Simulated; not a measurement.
# Ba2CaMoO6, PBE: a self-consistent calculation at fixed positions

Program: an electronic-structure code (development build), plane waves with its own PAW datasets. The cell is strained, with displaced atoms. It was generated, and needn't be a real material.

## Input

Lengths are in Å, energies in eV and positions fractional. Keys for the starting density, mixing and convergence are left out.

```yaml
crystal:
  lattice:
    - [-0.006038, 4.091017, 4.101572]
    - [4.160258, -0.022177, 4.11771]
    - [4.162427, 4.109323, -0.024345]
  atoms:
    - { symbol: Ba, position: [0.266299, 0.244266, 0.274395] }
    - { symbol: Ba, position: [0.75209, 0.761174, 0.733749] }
    - { symbol: Ca, position: [0.013951, 0.991452, 0.996272] }
    - { symbol: Mo, position: [0.50308, 0.500807, 0.497409] }
    - { symbol: O, position: [0.73062, 0.290568, 0.263062] }
    - { symbol: O, position: [0.265687, 0.712428, 0.280297] }
    - { symbol: O, position: [0.256425, 0.750042, 0.73128] }
    - { symbol: O, position: [0.735255, 0.270317, 0.736357] }
    - { symbol: O, position: [0.274379, 0.264273, 0.723626] }
    - { symbol: O, position: [0.720058, 0.733987, 0.282032] }
kpoints:
  mp_grid: { grid: [4, 4, 4], shift: [0.5, 0.0, 0.0] }
magnetization:
  spin_polarized: false
scf:
  occupations: { method: fermi_dirac }
  lower_state_search: "off"
hamiltonian:
  pseudopotentials: { kind: paw }
  xc: pbe
basis:
  ecutwfc: 420
```

## Result

- Free energy: -22088.1160 eV per cell, -2208.8116 eV per atom (its zero depends on the PAW datasets)
- Energy extrapolated to zero smearing: -22088.1160 eV per cell
- Valence electrons: 80
- k-points at the start of the run: 32
- Spin: not polarised

Electrons near each atom are the smooth valence density's integral over a sphere (radii in Å: Ba 1.40, Ca 1.40, Mo 1.40, O 0.95). The spheres may overlap, only waves up to 11 Å⁻¹ are summed, and the values aren't ionic charges.

| Atom | Electrons |
|---|---|
| Ba 1 | 7.40 |
| Ba 2 | 7.38 |
| Ca 3 | 9.00 |
| Mo 4 | 13.98 |
| O 5 | 5.75 |
| O 6 | 5.76 |
| O 7 | 5.72 |
| O 8 | 5.72 |
| O 9 | 5.74 |
| O 10 | 5.76 |

Long-wave Fourier components of the smooth valence density, as its integral over the cell times exp(-iG·r), in electrons:

| h k l | d, Å | Re | Im |
|---|---|---|---|
| 0 0 1 | 4.789 | -9.04 | 0.23 |
| 0 1 0 | 4.786 | -6.58 | 0.51 |
| 1 0 0 | 4.760 | -7.19 | -0.55 |
| 1 1 1 | 4.751 | -4.40 | 0.02 |
| 0 1 1 | 4.164 | 16.8 | 2.15 |
| 1 1 0 | 4.122 | 16.8 | -0.27 |
| 1 0 1 | 4.111 | 16.9 | 1.59 |
| 1 0 -1 | 2.932 | 11.2 | -1.16 |
| 1 -1 0 | 2.927 | 11.0 | -2.04 |
| 1 2 1 | 2.926 | 11.0 | 1.45 |
| 0 1 -1 | 2.925 | 11.1 | -2.35 |
| 1 1 2 | 2.924 | 10.6 | 0.14 |
| 2 1 1 | 2.897 | 10.5 | -2.16 |
| 0 1 2 | 2.509 | -0.72 | 0.06 |

This state isn't known to be the ground state.
